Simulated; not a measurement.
# Ga4Mo3Sb2, a composed functional: a self-consistent calculation at fixed positions

Program: an electronic-structure code (development build), plane waves with its own PAW datasets. The cell is a crystal's, with a point defect. It was generated, and needn't be a real material.

## Input

Lengths are in Å, energies in eV and positions fractional. Keys for the starting density, mixing and convergence are left out.

```yaml
crystal:
  lattice:
    - [6.286562, -0.010711, -0.00054]
    - [-0.005237, 3.114181, 0.036556]
    - [-2.406538, 0.10768, 8.722113]
  atoms:
    - { symbol: Ga, position: [0.290709, 0.258759, 0.969158] }
    - { symbol: Ga, position: [0.74917, 0.69531, 0.022372] }
    - { symbol: Mo, position: [0.66733, 0.298216, 0.481232] }
    - { symbol: Sb, position: [0.974539, 0.238905, 0.329553] }
    - { symbol: Sb, position: [0.022838, 0.838296, 0.662529] }
    - { symbol: Ga, position: [0.539487, 0.291904, 0.709109] }
    - { symbol: Ga, position: [0.479533, 0.756223, 0.311106] }
    - { symbol: Mo, position: [0.871869, 0.200136, 0.878551] }
    - { symbol: Mo, position: [0.105395, 0.718584, 0.131793] }
kpoints:
  mp_grid: { grid: [3, 6, 2], shift: [0.0, 0.5, 0.5] }
magnetization:
  spin_polarized: false
scf:
  occupations: { method: fermi_dirac }
  lower_state_search: "off"
hamiltonian:
  pseudopotentials: { kind: paw }
  xc: { exchange: slater, correlation: lyp }
basis:
  ecutwfc: 420
```

## Result

- Free energy: -41614.1905 eV per cell, -4623.7989 eV per atom (its zero depends on the PAW datasets)
- Energy extrapolated to zero smearing: -41614.1036 eV per cell
- Valence electrons: 124
- k-points at the start of the run: 18
- Spin: not polarised

Electrons near each atom are the smooth valence density's integral over a sphere (radii in Å: Ga 1.40, Mo 1.40, Sb 1.40). The spheres may overlap, only waves up to 11 Å⁻¹ are summed, and the values aren't ionic charges.

| Atom | Electrons |
|---|---|
| Ga 1 | 12.08 |
| Ga 2 | 12.88 |
| Mo 3 | 13.01 |
| Sb 4 | 13.27 |
| Sb 5 | 13.23 |
| Ga 6 | 12.29 |
| Ga 7 | 12.63 |
| Mo 8 | 13.22 |
| Mo 9 | 13.11 |

Long-wave Fourier components of the smooth valence density, as its integral over the cell times exp(-iG·r), in electrons:

| h k l | d, Å | Re | Im |
|---|---|---|---|
| 0 0 1 | 8.720 | 7.89 | -1.34 |
| 1 0 0 | 6.060 | 11.3 | 13.6 |
| 1 0 -1 | 5.744 | 16.8 | -7.06 |
| 1 0 1 | 4.452 | 2.50 | -9.05 |
| 0 0 2 | 4.360 | 1.68 | 5.19 |
| 1 0 -2 | 4.093 | 7.24 | 14.4 |
| 1 0 2 | 3.163 | -8.12 | 1.73 |
| 2 0 -1 | 3.132 | -24.3 | 14.2 |
| 0 1 0 | 3.114 | -1.73 | -8.87 |
| 2 0 0 | 3.030 | 14.4 | -3.87 |
| 0 1 1 | 2.954 | 12.5 | 9.84 |
| 1 0 -3 | 2.944 | -9.42 | -8.77 |
| 0 1 -1 | 2.910 | -17.9 | 1.42 |
| 0 0 3 | 2.907 | 29.3 | -1.67 |

This state isn't known to be the ground state.
